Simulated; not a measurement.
# Ge2Mn6C2, a composed functional: a self-consistent calculation at fixed positions

Program: an electronic-structure code (development build), plane waves with its own PAW datasets. The cell matches entry 1534293 of the Crystallography Open Database, at 0.981 times its volume per atom.

## Input

Lengths are in Å, energies in eV and positions fractional. Keys for the starting density, mixing and convergence are left out.

```yaml
crystal:
  lattice:
    - [0.0, 5.345554, 0.0]
    - [5.345554, 0.0, 0.0]
    - [2.672777, 2.672777, -4.008172]
  atoms:
    - { symbol: Ge, position: [0.75, 0.25, 0.5] }
    - { symbol: Ge, position: [0.25, 0.75, 0.5] }
    - { symbol: Mn, position: [0.7, 0.2, 0.0] }
    - { symbol: Mn, position: [0.2, 0.3, 0.0] }
    - { symbol: Mn, position: [0.3, 0.8, 0.0] }
    - { symbol: Mn, position: [0.8, 0.7, 0.0] }
    - { symbol: C, position: [0.0, 0.0, 0.0] }
    - { symbol: C, position: [0.5, 0.5, 0.0] }
    - { symbol: Mn, position: [0.25, 0.25, 0.5] }
    - { symbol: Mn, position: [0.75, 0.75, 0.5] }
kpoints:
  mp_grid: { grid: [4, 4, 5], shift: [0.0, 0.0, 0.0] }
magnetization:
  spin_polarized: false
scf:
  occupations: { method: cold, width: 0.2709 }
  lower_state_search: "off"
hamiltonian:
  pseudopotentials: { kind: paw }
  xc: { exchange: r2scan, correlation: pbesol }
basis:
  ecutwfc: 500
```

## Result

- Free energy: -32565.0421 eV per cell, -3256.5042 eV per atom (its zero depends on the PAW datasets)
- Energy extrapolated to zero smearing: -32565.0275 eV per cell
- Valence electrons: 126
- k-points at the start of the run: 27
- Spin: not polarised

Electrons near each atom are the smooth valence density's integral over a sphere (radii in Å: Ge 1.40, Mn 1.40, C 1.06). The spheres may overlap, only waves up to 11 Å⁻¹ are summed, and the values aren't ionic charges.

| Atom | Electrons |
|---|---|
| Ge 1 | 13.23 |
| Ge 2 | 13.23 |
| Mn 3 | 15.18 |
| Mn 4 | 15.18 |
| Mn 5 | 15.18 |
| Mn 6 | 15.18 |
| C 7 | 4.28 |
| C 8 | 4.28 |
| Mn 9 | 15.02 |
| Mn 10 | 15.02 |

Long-wave Fourier components of the smooth valence density, as its integral over the cell times exp(-iG·r), in electrons:

| h k l | d, Å | Re | Im |
|---|---|---|---|
| 0 0 1 | 4.008 | 7.79 | 0.00 |
| 1 1 1 | 3.780 | 3.02 | 0.00 |
| 1 -1 0 | 3.780 | 3.02 | 0.00 |
| 1 1 0 | 2.750 | -0.80 | 0.00 |
| 1 1 2 | 2.750 | -0.80 | 0.00 |
| 1 -1 1 | 2.750 | -0.80 | 0.00 |
| 1 -1 -1 | 2.750 | -0.80 | 0.00 |
| 0 2 1 | 2.673 | 10.3 | 0.00 |
| 2 0 1 | 2.673 | 10.3 | 0.00 |
| 1 2 1 | 2.291 | 19.1 | 0.00 |
| 1 2 2 | 2.291 | 19.1 | 0.00 |
| 1 -2 0 | 2.291 | -19.1 | 0.00 |
| 1 -2 -1 | 2.291 | -19.1 | 0.00 |
| 2 1 1 | 2.291 | -19.1 | 0.00 |

This state isn't known to be the ground state.
